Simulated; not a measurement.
# Mo2F4, r2SCAN +U: a self-consistent calculation at fixed positions

Program: an electronic-structure code (development build), plane waves with its own PAW datasets. The cell is a known structure type with other elements put in, at an estimated volume. It was generated, and needn't be a real material.

## Input

Lengths are in Å, energies in eV and positions fractional. Keys for the starting density, mixing and convergence are left out.

```yaml
crystal:
  lattice:
    - [2.646023, 2.646023, 5.292046]
    - [5.292046, 2.646023, 2.646023]
    - [2.646023, 5.292046, 2.646023]
  atoms:
    - { symbol: Mo, position: [0.0, 0.0, 0.0] }
    - { symbol: Mo, position: [0.5, 0.5, 0.5] }
    - { symbol: F, position: [0.125, 0.125, 0.125] }
    - { symbol: F, position: [0.625, 0.625, 0.625] }
    - { symbol: F, position: [0.375, 0.375, 0.375] }
    - { symbol: F, position: [0.875, 0.875, 0.875] }
kpoints:
  mp_grid: { grid: [6, 6, 6], shift: [0.5, 0.5, 0.5] }
magnetization:
  spin_polarized: true
scf:
  occupations: { method: fermi_dirac }
hamiltonian:
  pseudopotentials: { kind: paw }
  xc: r2scan
  hubbard:
    projectors: all-electron-ortho-atomic
    sites: [{ species: Mo, l: d, u_eff: 3.53 }]
    double_counting: amf
basis:
  ecutwfc: 500
```

## Result

- Free energy: -13177.1031 eV per cell, -2196.1839 eV per atom (its zero depends on the PAW datasets)
- Energy extrapolated to zero smearing: -13177.1031 eV per cell
- Valence electrons: 56
- k-points at the start of the run: 108 (the crystal's symmetry wasn't imposed)
- Spin: collinear, with every site's spin moment under 0.01 μB

Electrons near each atom are the smooth valence density's integral over a sphere (radii in Å: Mo 1.40, F 0.96). The spheres may overlap, only waves up to 11 Å⁻¹ are summed, and the values aren't ionic charges.

| Atom | Electrons |
|---|---|
| Mo 1 | 12.27 |
| Mo 2 | 12.27 |
| F 3 | 6.78 |
| F 4 | 6.78 |
| F 5 | 6.78 |
| F 6 | 6.78 |

Long-wave Fourier components of the smooth valence density, as its integral over the cell times exp(-iG·r), in electrons:

| h k l | d, Å | Re | Im |
|---|---|---|---|
| 1 0 1 | 3.055 | 15.6 | 0.00 |
| 1 1 0 | 3.055 | 15.6 | 0.00 |
| 0 1 1 | 3.055 | 15.6 | 0.00 |
| 2 2 2 | 3.055 | 15.7 | 0.00 |
| 1 1 2 | 2.646 | -6.71 | 0.00 |
| 2 1 1 | 2.646 | -6.71 | 0.00 |
| 1 2 1 | 2.646 | -6.71 | 0.00 |
| 0 1 -1 | 1.871 | 22.5 | 0.00 |
| 1 0 -1 | 1.871 | 22.5 | 0.00 |
| 1 -1 0 | 1.871 | 22.5 | 0.00 |
| 3 2 3 | 1.871 | 22.7 | 0.00 |
| 2 3 3 | 1.871 | 22.7 | 0.00 |
| 3 3 2 | 1.871 | 22.7 | 0.00 |
| 0 0 2 | 1.596 | 5.43 | 0.00 |

This state isn't known to be the ground state.
